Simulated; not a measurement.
# O6ZrNa2H6, r2SCAN: a self-consistent calculation at fixed positions

Program: an electronic-structure code (development build), plane waves with its own PAW datasets. The cell is a known structure type with other elements put in, at an estimated volume. It was generated, and needn't be a real material.

## Input

Lengths are in Å, energies in eV and positions fractional. Keys for the starting density, mixing and convergence are left out.

```yaml
crystal:
  lattice:
    - [3.016608, 1.74164, 4.760419]
    - [-3.016608, 1.74164, 4.760419]
    - [0.0, -3.483279, 4.760419]
  atoms:
    - { symbol: O, position: [0.587, 0.866, 0.29] }
    - { symbol: O, position: [0.29, 0.587, 0.866] }
    - { symbol: O, position: [0.866, 0.29, 0.587] }
    - { symbol: O, position: [0.413, 0.134, 0.71] }
    - { symbol: O, position: [0.71, 0.413, 0.134] }
    - { symbol: O, position: [0.134, 0.71, 0.413] }
    - { symbol: Zr, position: [0.5, 0.5, 0.5] }
    - { symbol: Na, position: [0.8323, 0.8324, 0.8323] }
    - { symbol: Na, position: [0.1677, 0.1676, 0.1677] }
    - { symbol: H, position: [0.64, 0.94, 0.37] }
    - { symbol: H, position: [0.37, 0.64, 0.94] }
    - { symbol: H, position: [0.94, 0.37, 0.64] }
    - { symbol: H, position: [0.36, 0.06, 0.63] }
    - { symbol: H, position: [0.63, 0.36, 0.06] }
    - { symbol: H, position: [0.06, 0.63, 0.36] }
kpoints:
  mp_grid: { grid: [4, 4, 4], shift: [0.0, 0.0, 0.0] }
magnetization:
  spin_polarized: false
scf:
  occupations: { method: gaussian, width: 0.0166 }
  lower_state_search: "off"
hamiltonian:
  pseudopotentials: { kind: paw }
  xc: r2scan
basis:
  ecutwfc: 500
```

## Result

- Free energy: -10689.8170 eV per cell, -712.6545 eV per atom (its zero depends on the PAW datasets)
- Energy extrapolated to zero smearing: -10689.8170 eV per cell
- Valence electrons: 72
- k-points at the start of the run: 36
- Spin: not polarised

Electrons near each atom are the smooth valence density's integral over a sphere (radii in Å: O 0.95, Zr 1.40, Na 1.40, H 0.66). The spheres may overlap, only waves up to 11 Å⁻¹ are summed, and the values aren't ionic charges.

| Atom | Electrons |
|---|---|
| O 1 | 5.88 |
| O 2 | 5.88 |
| O 3 | 5.88 |
| O 4 | 5.88 |
| O 5 | 5.88 |
| O 6 | 5.88 |
| Zr 7 | 10.33 |
| Na 8 | 8.33 |
| Na 9 | 8.33 |
| H 10 | 1.00 |
| H 11 | 1.00 |
| H 12 | 1.00 |
| H 13 | 1.00 |
| H 14 | 1.00 |
| H 15 | 1.00 |

Long-wave Fourier components of the smooth valence density, as its integral over the cell times exp(-iG·r), in electrons:

| h k l | d, Å | Re | Im |
|---|---|---|---|
| 0 0 1 | 4.907 | -6.28 | 0.00 |
| 1 0 0 | 4.907 | -6.28 | 0.00 |
| 0 1 0 | 4.907 | -6.27 | 0.00 |
| 1 1 1 | 4.760 | -21.4 | 0.00 |
| 1 1 0 | 4.217 | 3.27 | 0.00 |
| 1 0 1 | 4.217 | 3.26 | 0.00 |
| 0 1 1 | 4.217 | 3.27 | 0.00 |
| 1 0 -1 | 3.017 | 5.45 | 0.00 |
| 0 1 -1 | 3.017 | 5.45 | 0.00 |
| 1 -1 0 | 3.017 | 5.45 | 0.00 |
| 1 2 1 | 2.948 | -3.70 | 0.00 |
| 2 1 1 | 2.948 | -3.70 | 0.00 |
| 1 1 2 | 2.948 | -3.70 | 0.00 |
| 1 1 -1 | 2.570 | 6.87 | 0.00 |

This state isn't known to be the ground state.
